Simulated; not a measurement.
# Cl6IrMg, PBEsol: a self-consistent calculation at fixed positions

Program: an electronic-structure code (development build), plane waves with its own PAW datasets. The cell is a crystal's, with a point defect. It was generated, and needn't be a real material.

## Input

Lengths are in Å, energies in eV and positions fractional. Keys for the starting density, mixing and convergence are left out.

```yaml
crystal:
  lattice:
    - [6.247564, -0.11719, 0.023812]
    - [3.225905, -5.352748, -0.104791]
    - [1.993073, -0.165462, -5.730522]
  atoms:
    - { symbol: Cl, position: [0.42378, 0.664795, 0.225698] }
    - { symbol: Cl, position: [0.924661, 0.653569, 0.776099] }
    - { symbol: Cl, position: [0.581341, 0.344457, 0.778628] }
    - { symbol: Cl, position: [0.078789, 0.345453, 0.223358] }
    - { symbol: Ir, position: [0.164238, 0.66844, 0.999523] }
    - { symbol: Mg, position: [0.83165, 0.335266, 0.003916] }
    - { symbol: Cl, position: [0.229545, 0.008586, 0.772667] }
    - { symbol: Cl, position: [0.758703, 0.999836, 0.228708] }
kpoints:
  mp_grid: { grid: [4, 4, 3], shift: [0.0, 0.5, 0.5] }
magnetization:
  spin_polarized: false
scf:
  occupations: { method: fermi_dirac }
  lower_state_search: "off"
hamiltonian:
  pseudopotentials: { kind: paw }
  xc: pbesol
basis:
  ecutwfc: 420
```

## Result

- Free energy: -20083.1333 eV per cell, -2510.3917 eV per atom (its zero depends on the PAW datasets)
- Energy extrapolated to zero smearing: -20083.0300 eV per cell
- Valence electrons: 69
- k-points at the start of the run: 24
- Spin: not polarised

Electrons near each atom are the smooth valence density's integral over a sphere (radii in Å: Cl 1.28, Ir 1.40, Mg 1.40). The spheres may overlap, only waves up to 11 Å⁻¹ are summed, and the values aren't ionic charges.

| Atom | Electrons |
|---|---|
| Cl 1 | 6.18 |
| Cl 2 | 6.21 |
| Cl 3 | 6.19 |
| Cl 4 | 6.21 |
| Ir 5 | 15.78 |
| Mg 6 | 9.37 |
| Cl 7 | 6.18 |
| Cl 8 | 6.17 |

Long-wave Fourier components of the smooth valence density, as its integral over the cell times exp(-iG·r), in electrons:

| h k l | d, Å | Re | Im |
|---|---|---|---|
| 0 0 1 | 5.734 | 28.5 | -0.20 |
| 0 1 0 | 5.287 | -12.3 | 4.65 |
| 1 1 0 | 5.205 | 11.6 | 4.26 |
| 1 0 0 | 5.111 | 12.2 | -4.33 |
| 1 1 1 | 4.626 | 11.0 | 4.47 |
| 1 0 1 | 4.426 | 11.5 | -3.46 |
| 0 1 1 | 3.976 | -10.1 | 3.47 |
| 0 1 -1 | 3.804 | -10.3 | 3.57 |
| 1 0 -1 | 3.403 | 8.64 | -3.14 |
| 1 1 -1 | 3.373 | 8.87 | 2.68 |
| 2 1 1 | 3.060 | 15.0 | 0.23 |
| 1 2 0 | 3.056 | -16.4 | 0.20 |
| 1 -1 0 | 2.999 | -16.4 | -0.35 |
| 1 2 1 | 2.962 | 3.45 | -0.44 |

This state isn't known to be the ground state.
